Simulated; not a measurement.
# Au2Br6Cs2, r2SCAN with spin-orbit coupling: a self-consistent calculation at fixed positions

Program: an electronic-structure code (development build), plane waves with its own PAW datasets. The cell is strained, with displaced atoms. It was generated, and needn't be a real material.

## Input

Lengths are in Å, energies in eV and positions fractional. Keys for the starting density, mixing and convergence are left out.

```yaml
crystal:
  lattice:
    - [0.029327, 8.043198, -0.130739]
    - [7.926609, 0.029327, -0.003078]
    - [3.980211, 4.131529, -5.941734]
  atoms:
    - { symbol: Au, position: [0.995934, 0.999254, 0.9937] }
    - { symbol: Au, position: [0.497042, 0.495391, 0.005229] }
    - { symbol: Br, position: [0.219575, 0.218115, 0.000945] }
    - { symbol: Br, position: [0.22211, 0.775534, 0.997885] }
    - { symbol: Br, position: [0.784777, 0.791063, 0.991069] }
    - { symbol: Br, position: [0.775974, 0.213836, 0.001837] }
    - { symbol: Br, position: [0.715975, 0.719526, 0.577306] }
    - { symbol: Br, position: [0.288161, 0.285435, 0.426105] }
    - { symbol: Cs, position: [0.746501, 0.256254, 0.497467] }
    - { symbol: Cs, position: [0.259267, 0.746069, 0.494071] }
kpoints:
  mp_grid: { grid: [3, 3, 3], shift: [0.0, 0.5, 0.5] }
magnetization:
  noncollinear: true
  spin_orbit: true
scf:
  occupations: { method: fermi_dirac }
hamiltonian:
  pseudopotentials: { kind: paw_fr }
  xc: r2scan
basis:
  ecutwfc: 500
```

## Result

- Free energy: -54370.0217 eV per cell, -5437.0022 eV per atom (its zero depends on the PAW datasets)
- Energy extrapolated to zero smearing: -54370.0200 eV per cell
- Valence electrons: 98
- k-points at the start of the run: 14
- Spin: spinor wavefunctions, with every site's spin moment under 0.01 μB

Electrons near each atom are the smooth valence density's integral over a sphere (radii in Å: Au 1.40, Br 1.40, Cs 1.40). The spheres may overlap, only waves up to 11 Å⁻¹ are summed, and the values aren't ionic charges.

| Atom | Electrons |
|---|---|
| Au 1 | 17.87 |
| Au 2 | 17.73 |
| Br 3 | 6.06 |
| Br 4 | 6.07 |
| Br 5 | 6.14 |
| Br 6 | 6.11 |
| Br 7 | 6.09 |
| Br 8 | 6.11 |
| Cs 9 | 6.66 |
| Cs 10 | 6.66 |

Long-wave Fourier components of the smooth valence density, as its integral over the cell times exp(-iG·r), in electrons:

| h k l | d, Å | Re | Im |
|---|---|---|---|
| 1 0 1 | 6.737 | 1.56 | 1.42 |
| 0 1 1 | 6.572 | 1.78 | 0.95 |
| 0 1 0 | 6.568 | 1.99 | -0.37 |
| 1 0 0 | 6.536 | 1.08 | 0.12 |
| 0 0 1 | 5.872 | 32.5 | 0.17 |
| 1 1 1 | 5.665 | 31.9 | 1.54 |
| 1 -1 0 | 5.624 | 31.8 | 0.78 |
| 1 1 2 | 4.126 | 31.1 | 2.25 |
| 1 -1 1 | 4.108 | 30.8 | 1.02 |
| 1 1 0 | 4.031 | 30.7 | 1.77 |
| 2 0 1 | 4.020 | 30.2 | 0.84 |
| 1 -1 -1 | 4.017 | 30.6 | -0.25 |
| 0 2 1 | 3.963 | 30.2 | 0.52 |
| 1 0 2 | 3.566 | 7.22 | 1.88 |

This state isn't known to be the ground state.
